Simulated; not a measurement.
# Cr2Au8Sr2, a composed functional: a self-consistent calculation at fixed positions

Program: an electronic-structure code (development build), plane waves with its own PAW datasets. The cell is a known structure type with other elements put in, at an estimated volume. It was generated, and needn't be a real material.

## Input

Lengths are in Å, energies in eV and positions fractional. Keys for the starting density, mixing and convergence are left out.

```yaml
crystal:
  lattice:
    - [0.0, 6.272969, 0.0]
    - [6.272969, 0.0, 0.0]
    - [3.136484, 3.136484, -6.037442]
  atoms:
    - { symbol: Cr, position: [0.5, 0.0, 0.0] }
    - { symbol: Cr, position: [0.0, 0.5, 0.0] }
    - { symbol: Au, position: [0.8043, 0.3043, 0.752] }
    - { symbol: Au, position: [0.3043, 0.4437, 0.752] }
    - { symbol: Au, position: [0.4437, 0.9437, 0.752] }
    - { symbol: Au, position: [0.9437, 0.8043, 0.752] }
    - { symbol: Au, position: [0.6957, 0.5563, 0.248] }
    - { symbol: Au, position: [0.1957, 0.6957, 0.248] }
    - { symbol: Au, position: [0.0563, 0.1957, 0.248] }
    - { symbol: Au, position: [0.5563, 0.0563, 0.248] }
    - { symbol: Sr, position: [0.25, 0.25, 0.5] }
    - { symbol: Sr, position: [0.75, 0.75, 0.5] }
kpoints:
  mp_grid: { grid: [3, 3, 3], shift: [0.0, 0.0, 0.0] }
magnetization:
  spin_polarized: false
scf:
  occupations: { method: fermi_dirac }
  lower_state_search: "off"
hamiltonian:
  pseudopotentials: { kind: paw }
  xc: { exchange: r2scan, correlation: pbe }
basis:
  ecutwfc: 500
```

## Result

- Free energy: -119152.9578 eV per cell, -9929.4132 eV per atom (its zero depends on the PAW datasets)
- Energy extrapolated to zero smearing: -119152.7370 eV per cell
- Valence electrons: 200
- k-points at the start of the run: 6
- Spin: not polarised

Electrons near each atom are the smooth valence density's integral over a sphere (radii in Å: Cr 1.40, Au 1.40, Sr 1.40). The spheres may overlap, only waves up to 11 Å⁻¹ are summed, and the values aren't ionic charges.

| Atom | Electrons |
|---|---|
| Cr 1 | 14.58 |
| Cr 2 | 14.58 |
| Au 3 | 18.09 |
| Au 4 | 18.09 |
| Au 5 | 18.09 |
| Au 6 | 18.09 |
| Au 7 | 18.09 |
| Au 8 | 18.09 |
| Au 9 | 18.09 |
| Au 10 | 18.09 |
| Sr 11 | 8.51 |
| Sr 12 | 8.51 |

Long-wave Fourier components of the smooth valence density, as its integral over the cell times exp(-iG·r), in electrons:

| h k l | d, Å | Re | Im |
|---|---|---|---|
| 0 0 1 | 6.037 | 10.8 | 0.00 |
| 1 1 1 | 4.436 | -31.1 | 0.00 |
| 1 -1 0 | 4.436 | -31.1 | 0.00 |
| 1 1 2 | 3.575 | -32.0 | 0.00 |
| 1 1 0 | 3.575 | -32.0 | 0.00 |
| 1 -1 1 | 3.575 | -32.0 | 0.00 |
| 1 -1 -1 | 3.575 | -32.0 | 0.00 |
| 0 2 1 | 3.136 | -33.1 | 0.00 |
| 2 0 1 | 3.136 | -33.1 | 0.00 |
| 0 0 2 | 3.019 | -66.3 | 0.00 |
| 0 2 0 | 2.783 | 8.46 | 0.00 |
| 0 2 2 | 2.783 | 8.46 | 0.00 |
| 2 0 0 | 2.783 | 8.46 | 0.00 |
| 2 0 2 | 2.783 | 8.46 | 0.00 |

This state isn't known to be the ground state.
